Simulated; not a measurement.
# Sc2Au2Si2, a composed functional: a self-consistent calculation at fixed positions

Program: an electronic-structure code (development build), plane waves with its own PAW datasets. The cell is strained, with displaced atoms. It was generated, and needn't be a real material.

## Input

Lengths are in Å, energies in eV and positions fractional. Keys for the starting density, mixing and convergence are left out.

```yaml
crystal:
  lattice:
    - [4.203778, 0.049825, 0.062261]
    - [-2.058739, 3.731995, -0.08547]
    - [0.100561, -0.101344, 6.567357]
  atoms:
    - { symbol: Sc, position: [0.026437, 0.008351, 0.492187] }
    - { symbol: Au, position: [0.648147, 0.3141, 0.221333] }
    - { symbol: Au, position: [0.660863, 0.313699, 0.781794] }
    - { symbol: Sc, position: [0.003002, 0.978268, 0.005782] }
    - { symbol: Si, position: [0.341943, 0.707662, 0.301909] }
    - { symbol: Si, position: [0.342582, 0.664934, 0.702699] }
kpoints:
  mp_grid: { grid: [5, 5, 3], shift: [0.5, 0.5, 0.5] }
magnetization:
  spin_polarized: false
scf:
  occupations: { method: fermi_dirac }
  lower_state_search: "off"
hamiltonian:
  pseudopotentials: { kind: paw }
  xc:
    exchange: { pbe: { weight: 1.0, kappa: 0.761, mu: 0.2065 } }
    correlation: pbe
basis:
  ecutwfc: 420
```

## Result

- Free energy: -31788.7413 eV per cell, -5298.1235 eV per atom (its zero depends on the PAW datasets)
- Energy extrapolated to zero smearing: -31788.7121 eV per cell
- Valence electrons: 68
- k-points at the start of the run: 38
- Spin: not polarised

Electrons near each atom are the smooth valence density's integral over a sphere (radii in Å: Sc 1.40, Au 1.40, Si 1.40). The spheres may overlap, only waves up to 11 Å⁻¹ are summed, and the values aren't ionic charges.

| Atom | Electrons |
|---|---|
| Sc 1 | 9.71 |
| Au 2 | 18.15 |
| Au 3 | 18.11 |
| Sc 4 | 9.59 |
| Si 5 | 3.65 |
| Si 6 | 3.54 |

Long-wave Fourier components of the smooth valence density, as the integral over the cell of the density times exp(-iG·r), in electrons:

| h k l | d, Å | Re | Im |
|---|---|---|---|
| 0 0 1 | 6.563 | 4.52 | -0.85 |
| 0 1 0 | 3.755 | 2.73 | -21.6 |
| 1 0 0 | 3.705 | -2.64 | 18.3 |
| 1 -1 0 | 3.630 | -1.95 | -22.0 |
| 0 1 -1 | 3.303 | -1.75 | -3.04 |
| 0 0 2 | 3.281 | -12.0 | 0.71 |
| 1 0 1 | 3.243 | -2.71 | 5.85 |
| 1 -1 1 | 3.233 | -2.98 | -5.99 |
| 0 1 1 | 3.217 | -1.47 | -4.67 |
| 1 0 -1 | 3.210 | -1.54 | 5.29 |
| 1 -1 -1 | 3.122 | -1.24 | -3.61 |
| 0 1 -2 | 2.509 | 17.5 | 16.1 |
| 1 -1 2 | 2.486 | 20.6 | 12.5 |
| 1 0 2 | 2.471 | 20.4 | -14.7 |

This state isn't known to be the ground state.
